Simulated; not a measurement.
# Os4C2, r2SCAN +U: a self-consistent calculation at fixed positions

Program: an electronic-structure code (development build), plane waves with its own PAW datasets. The cell is a known structure type with other elements put in, then strained and with its atoms displaced. It was generated, and needn't be a real material.

## Input

Lengths are in Å, energies in eV and positions fractional. Keys for the starting density, mixing and convergence are left out.

```yaml
crystal:
  lattice:
    - [2.981964, 0.055867, -0.031252]
    - [0.085751, 4.558876, 0.0281]
    - [-0.047152, 0.027621, 4.631963]
  atoms:
    - { symbol: Os, position: [0.974755, 0.313487, 0.254377] }
    - { symbol: Os, position: [0.475935, 0.169925, 0.757882] }
    - { symbol: Os, position: [0.014433, 0.669589, 0.750816] }
    - { symbol: Os, position: [0.498316, 0.870197, 0.238155] }
    - { symbol: C, position: [0.066464, 0.940694, 0.009686] }
    - { symbol: C, position: [0.452993, 0.52504, 0.533483] }
kpoints:
  mp_grid: { grid: [6, 4, 4], shift: [0.5, 0.0, 0.5] }
magnetization:
  spin_polarized: false
scf:
  occupations: { method: gaussian, width: 0.0341 }
  lower_state_search: "off"
hamiltonian:
  pseudopotentials: { kind: paw }
  xc: r2scan
  hubbard:
    projectors: all-electron-ortho-atomic
    sites: [{ species: Os, l: d, u_eff: 1.08 }]
basis:
  ecutwfc: 500
```

## Result

- Free energy: -46079.8687 eV per cell, -7679.9781 eV per atom (its zero depends on the PAW datasets)
- Energy extrapolated to zero smearing: -46079.8669 eV per cell
- Valence electrons: 72
- k-points at the start of the run: 48
- Spin: not polarised

Electrons near each atom are the smooth valence density's integral over a sphere (radii in Å: Os 1.40, C 1.06). The spheres may overlap, only waves up to 11 Å⁻¹ are summed, and the values aren't ionic charges.

| Atom | Electrons |
|---|---|
| Os 1 | 15.43 |
| Os 2 | 15.68 |
| Os 3 | 16.30 |
| Os 4 | 16.23 |
| C 5 | 5.37 |
| C 6 | 4.73 |

Eigenvalues of the Hubbard occupation matrices (for one spin):

- Os 1 5d: 0.62 0.69 0.70 0.73 0.74
- Os 2 5d: 0.64 0.67 0.68 0.73 0.77
- Os 3 5d: 0.62 0.68 0.69 0.72 0.77
- Os 4 5d: 0.64 0.66 0.70 0.73 0.75

Long-wave Fourier components of the smooth valence density, as its integral over the cell times exp(-iG·r), in electrons:

| h k l | d, Å | Re | Im |
|---|---|---|---|
| 0 0 1 | 4.631 | 1.34 | 0.51 |
| 0 1 0 | 4.556 | 3.49 | -0.79 |
| 0 1 1 | 3.269 | 3.53 | -2.71 |
| 0 1 -1 | 3.227 | 7.42 | 4.59 |
| 1 0 0 | 2.980 | -0.14 | -2.57 |
| 1 1 0 | 2.538 | -10.6 | 0.22 |
| 1 0 -1 | 2.530 | -0.52 | -0.05 |
| 1 0 1 | 2.482 | 5.33 | -0.60 |
| 1 -1 0 | 2.452 | -12.3 | -1.97 |
| 0 0 2 | 2.316 | -23.0 | -0.92 |
| 0 2 0 | 2.278 | -8.95 | 0.74 |
| 1 1 -1 | 2.236 | 21.0 | 0.14 |
| 1 1 1 | 2.216 | -21.5 | -0.56 |
| 1 -1 -1 | 2.189 | -20.5 | -4.08 |

This state isn't known to be the ground state.
